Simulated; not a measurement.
# Hg3In3Be2As2, PBE: a self-consistent calculation at fixed positions

Program: an electronic-structure code (development build), plane waves with its own PAW datasets. The cell is a stack of two films. It was generated, and needn't be a real material.

## Input

Lengths are in Å, energies in eV and positions fractional. Keys for the starting density, mixing and convergence are left out.

```yaml
crystal:
  lattice:
    - [4.240062, 0.093127, 0.018833]
    - [-1.495486, 3.225206, -0.003682]
    - [0.074344, 0.016943, 17.042612]
  atoms:
    - { symbol: Hg, position: [0.704355, 0.775503, 0.167499] }
    - { symbol: Hg, position: [0.561478, 0.204077, 0.401106] }
    - { symbol: Hg, position: [0.400575, 0.622802, 0.614933] }
    - { symbol: In, position: [0.36202, 0.057963, 0.061241] }
    - { symbol: In, position: [0.207198, 0.523221, 0.272639] }
    - { symbol: In, position: [0.001516, 0.919861, 0.510785] }
    - { symbol: Be, position: [0.007622, 0.90772, 0.748681] }
    - { symbol: Be, position: [0.373041, 0.608589, 0.899635] }
    - { symbol: As, position: [0.359996, 0.556035, 0.789205] }
    - { symbol: As, position: [0.712287, 0.214186, 0.931031] }
kpoints:
  mp_grid: { grid: [5, 6, 1], shift: [0.0, 0.5, 0.5] }
magnetization:
  spin_polarized: false
scf:
  occupations: { method: fermi_dirac }
  lower_state_search: "off"
hamiltonian:
  pseudopotentials: { kind: paw }
  xc: pbe
basis:
  ecutwfc: 420
```

## Result

- Free energy: -68129.2145 eV per cell, -6812.9214 eV per atom (its zero depends on the PAW datasets)
- Energy extrapolated to zero smearing: -68129.1506 eV per cell
- Valence electrons: 133
- k-points at the start of the run: 15
- Spin: not polarised

Electrons near each atom are the smooth valence density's integral over a sphere (radii in Å: Hg 1.40, In 1.40, Be 1.31, As 1.40). The spheres may overlap, only waves up to 11 Å⁻¹ are summed, and the values aren't ionic charges.

| Atom | Electrons |
|---|---|
| Hg 1 | 18.67 |
| Hg 2 | 18.57 |
| Hg 3 | 18.55 |
| In 4 | 11.44 |
| In 5 | 11.39 |
| In 6 | 11.40 |
| Be 7 | 1.50 |
| Be 8 | 2.43 |
| As 9 | 14.26 |
| As 10 | 14.08 |

Long-wave Fourier components of the smooth valence density, as its integral over the cell times exp(-iG·r), in electrons:

| h k l | d, Å | Re | Im |
|---|---|---|---|
| 0 0 1 | 17.042 | -5.15 | -8.44 |
| 0 0 2 | 8.521 | 3.34 | -4.42 |
| 0 0 3 | 5.681 | -10.2 | 3.13 |
| 0 0 4 | 4.261 | -12.5 | 4.40 |
| 1 0 0 | 3.886 | -34.5 | -3.01 |
| 1 0 1 | 3.796 | 12.9 | 7.61 |
| 1 0 -1 | 3.781 | -15.8 | 15.1 |
| 1 0 2 | 3.547 | -5.07 | 11.3 |
| 1 0 -2 | 3.524 | 9.78 | 11.6 |
| 0 0 5 | 3.408 | 20.5 | 7.01 |
| 0 1 0 | 3.257 | -4.62 | 5.93 |
| 1 0 3 | 3.220 | -13.9 | -0.09 |
| 1 -1 0 | 3.208 | 0.51 | 14.4 |
| 0 1 1 | 3.200 | 3.39 | -18.0 |

This state isn't known to be the ground state.
